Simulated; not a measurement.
# InPd, r2SCAN: a self-consistent calculation at fixed positions

Program: an electronic-structure code (development build), plane waves with its own PAW datasets. The cell is a known structure type with other elements put in, at an estimated volume. It was generated, and needn't be a real material.

## Input

Lengths are in Å, energies in eV and positions fractional. Keys for the starting density, mixing and convergence are left out.

```yaml
crystal:
  lattice:
    - [3.21716903, 0.0, 0.0]
    - [0.0, 3.21716903, 0.0]
    - [0.0, 0.0, 3.21716903]
  atoms:
    - { symbol: In, position: [0.5, 0.5, 0.5] }
    - { symbol: Pd, position: [0.0, 0.0, 0.0] }
kpoints:
  mp_grid: { grid: [6, 6, 6], shift: [0.0, 0.0, 0.0] }
magnetization:
  spin_polarized: false
scf:
  occupations: { method: fermi_dirac, width: 0.045 }
  lower_state_search: "off"
hamiltonian:
  pseudopotentials: { kind: paw }
  xc: r2scan
basis:
  ecutwfc: 500
```

## Result

- Free energy: -12598.6330 eV per cell, -6299.3165 eV per atom (its zero depends on the PAW datasets)
- Energy extrapolated to zero smearing: -12598.6309 eV per cell
- Valence electrons: 31
- k-points at the start of the run: 20
- Spin: not polarised

Electrons near each atom are the smooth valence density's integral over a sphere (radii in Å: In 1.40, Pd 1.40). The spheres may overlap, only waves up to 11 Å⁻¹ are summed, and the values aren't ionic charges.

| Atom | Electrons |
|---|---|
| In 1 | 11.62 |
| Pd 2 | 17.45 |

Long-wave Fourier components of the smooth valence density, as its integral over the cell times exp(-iG·r), in electrons:

| h k l | d, Å | Re | Im |
|---|---|---|---|
| 0 0 1 | 3.217 | 4.32 | 0.00 |
| 0 1 0 | 3.217 | 4.32 | 0.00 |
| 1 0 0 | 3.217 | 4.32 | 0.00 |
| 0 1 1 | 2.275 | 14.5 | 0.00 |
| 0 1 -1 | 2.275 | 14.5 | 0.00 |
| 1 0 1 | 2.275 | 14.5 | 0.00 |
| 1 0 -1 | 2.275 | 14.5 | 0.00 |
| 1 1 0 | 2.275 | 14.5 | 0.00 |
| 1 -1 0 | 2.275 | 14.5 | 0.00 |
| 1 1 1 | 1.857 | 2.32 | 0.00 |
| 1 1 -1 | 1.857 | 2.32 | 0.00 |
| 1 -1 1 | 1.857 | 2.32 | 0.00 |
| 1 -1 -1 | 1.857 | 2.32 | 0.00 |
| 0 0 2 | 1.609 | 8.31 | 0.00 |

This state isn't known to be the ground state.
